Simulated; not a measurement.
# SrLi2, r2SCAN: a self-consistent calculation at fixed positions

Program: an electronic-structure code (development build), plane waves with its own PAW datasets. The cell is a known structure type with other elements put in, then strained and with its atoms displaced. It was generated, and needn't be a real material.

## Input

Lengths are in Å, energies in eV and positions fractional. Keys for the starting density, mixing and convergence are left out.

```yaml
crystal:
  lattice:
    - [0.016825, 3.257741, 3.266286]
    - [3.317001, -0.023028, 3.30614]
    - [3.305029, 3.285622, -0.011056]
  atoms:
    - { symbol: Sr, position: [0.020454, 0.97509, 0.939504] }
    - { symbol: Li, position: [0.276731, 0.227911, 0.231515] }
    - { symbol: Li, position: [0.752278, 0.618787, 0.837658] }
kpoints:
  mp_grid: { grid: [5, 5, 5], shift: [0.0, 0.0, 0.0] }
magnetization:
  spin_polarized: false
scf:
  occupations: { method: fermi_dirac }
  lower_state_search: "off"
hamiltonian:
  pseudopotentials: { kind: paw }
  xc: r2scan
basis:
  ecutwfc: 500
```

## Result

- Free energy: -3962.4833 eV per cell, -1320.8278 eV per atom (its zero depends on the PAW datasets)
- Energy extrapolated to zero smearing: -3962.4323 eV per cell
- Valence electrons: 16
- k-points at the start of the run: 63
- Spin: not polarised

Electrons near each atom are the smooth valence density's integral over a sphere (radii in Å: Sr 1.40, Li 1.40). The spheres may overlap, only waves up to 11 Å⁻¹ are summed, and the values aren't ionic charges.

| Atom | Electrons |
|---|---|
| Sr 1 | 8.14 |
| Li 2 | 2.70 |
| Li 3 | 2.72 |

Long-wave Fourier components of the smooth valence density, as its integral over the cell times exp(-iG·r), in electrons:

| h k l | d, Å | Re | Im |
|---|---|---|---|
| 0 1 0 | 3.831 | 4.38 | 0.24 |
| 0 0 1 | 3.812 | 6.65 | 1.85 |
| 1 1 1 | 3.795 | 5.56 | 2.32 |
| 1 0 0 | 3.769 | 5.27 | -0.70 |
| 0 1 1 | 3.303 | 0.77 | 1.57 |
| 1 1 0 | 3.291 | 1.94 | -1.09 |
| 1 0 1 | 3.283 | 1.49 | 2.24 |
| 0 1 -1 | 2.343 | 5.08 | 0.79 |
| 1 2 1 | 2.341 | 5.04 | 3.49 |
| 1 1 2 | 2.330 | 5.34 | 2.23 |
| 1 -1 0 | 2.326 | 5.67 | -2.53 |
| 1 0 -1 | 2.321 | 5.69 | -1.25 |
| 2 1 1 | 2.307 | 6.14 | 1.15 |
| 1 2 0 | 1.998 | 3.62 | 1.97 |

This state isn't known to be the ground state.
